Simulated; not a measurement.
# Br6ClCs2, a composed functional: a self-consistent calculation at fixed positions

Program: an electronic-structure code (development build), plane waves with its own PAW datasets. The cell is a known structure type with other elements put in, at an estimated volume. It was generated, and needn't be a real material.

## Input

Lengths are in Å, energies in eV and positions fractional. Keys for the starting density, mixing and convergence are left out.

```yaml
crystal:
  lattice:
    - [0.0, 5.428244, 5.428244]
    - [5.428244, 0.0, 5.428244]
    - [5.428244, 5.428244, 0.0]
  atoms:
    - { symbol: Br, position: [0.7518, 0.2482, 0.2482] }
    - { symbol: Br, position: [0.2482, 0.7518, 0.2482] }
    - { symbol: Br, position: [0.2482, 0.7518, 0.7518] }
    - { symbol: Br, position: [0.7518, 0.2482, 0.7518] }
    - { symbol: Br, position: [0.2482, 0.2482, 0.7518] }
    - { symbol: Br, position: [0.7518, 0.7518, 0.2482] }
    - { symbol: Cl, position: [0.0, 0.0, 0.0] }
    - { symbol: Cs, position: [0.25, 0.25, 0.25] }
    - { symbol: Cs, position: [0.75, 0.75, 0.75] }
kpoints:
  mp_grid: { grid: [3, 3, 3], shift: [0.0, 0.0, 0.0] }
magnetization:
  spin_polarized: false
scf:
  occupations: { method: fermi_dirac }
  lower_state_search: "off"
hamiltonian:
  pseudopotentials: { kind: paw }
  xc: { exchange: r2scan, correlation: pbe }
basis:
  ecutwfc: 500
```

## Result

- Free energy: -29215.0420 eV per cell, -3246.1158 eV per atom (its zero depends on the PAW datasets)
- Energy extrapolated to zero smearing: -29214.9806 eV per cell
- Valence electrons: 67
- k-points at the start of the run: 4
- Spin: not polarised

Electrons near each atom are the smooth valence density's integral over a sphere (radii in Å: Br 1.40, Cl 1.28, Cs 1.40). The spheres may overlap, only waves up to 11 Å⁻¹ are summed, and the values aren't ionic charges.

| Atom | Electrons |
|---|---|
| Br 1 | 5.94 |
| Br 2 | 5.94 |
| Br 3 | 5.94 |
| Br 4 | 5.94 |
| Br 5 | 5.94 |
| Br 6 | 5.94 |
| Cl 7 | 5.92 |
| Cs 8 | 6.69 |
| Cs 9 | 6.69 |

Long-wave Fourier components of the smooth valence density, as its integral over the cell times exp(-iG·r), in electrons:

| h k l | d, Å | Re | Im |
|---|---|---|---|
| 0 0 1 | 6.268 | 6.20 | 0.00 |
| 0 1 0 | 6.268 | 6.20 | 0.00 |
| 1 0 0 | 6.268 | 6.20 | 0.00 |
| 1 1 1 | 6.268 | 6.20 | 0.00 |
| 0 1 1 | 5.428 | 3.83 | 0.00 |
| 1 0 1 | 5.428 | 3.83 | 0.00 |
| 1 1 0 | 5.428 | 3.83 | 0.00 |
| 0 1 -1 | 3.838 | 4.88 | 0.00 |
| 1 0 -1 | 3.838 | 4.88 | 0.00 |
| 1 1 2 | 3.838 | 4.88 | 0.00 |
| 1 2 1 | 3.838 | 4.88 | 0.00 |
| 1 -1 0 | 3.838 | 4.88 | 0.00 |
| 2 1 1 | 3.838 | 4.88 | 0.00 |
| 1 1 -1 | 3.273 | 3.64 | 0.00 |

This state isn't known to be the ground state.
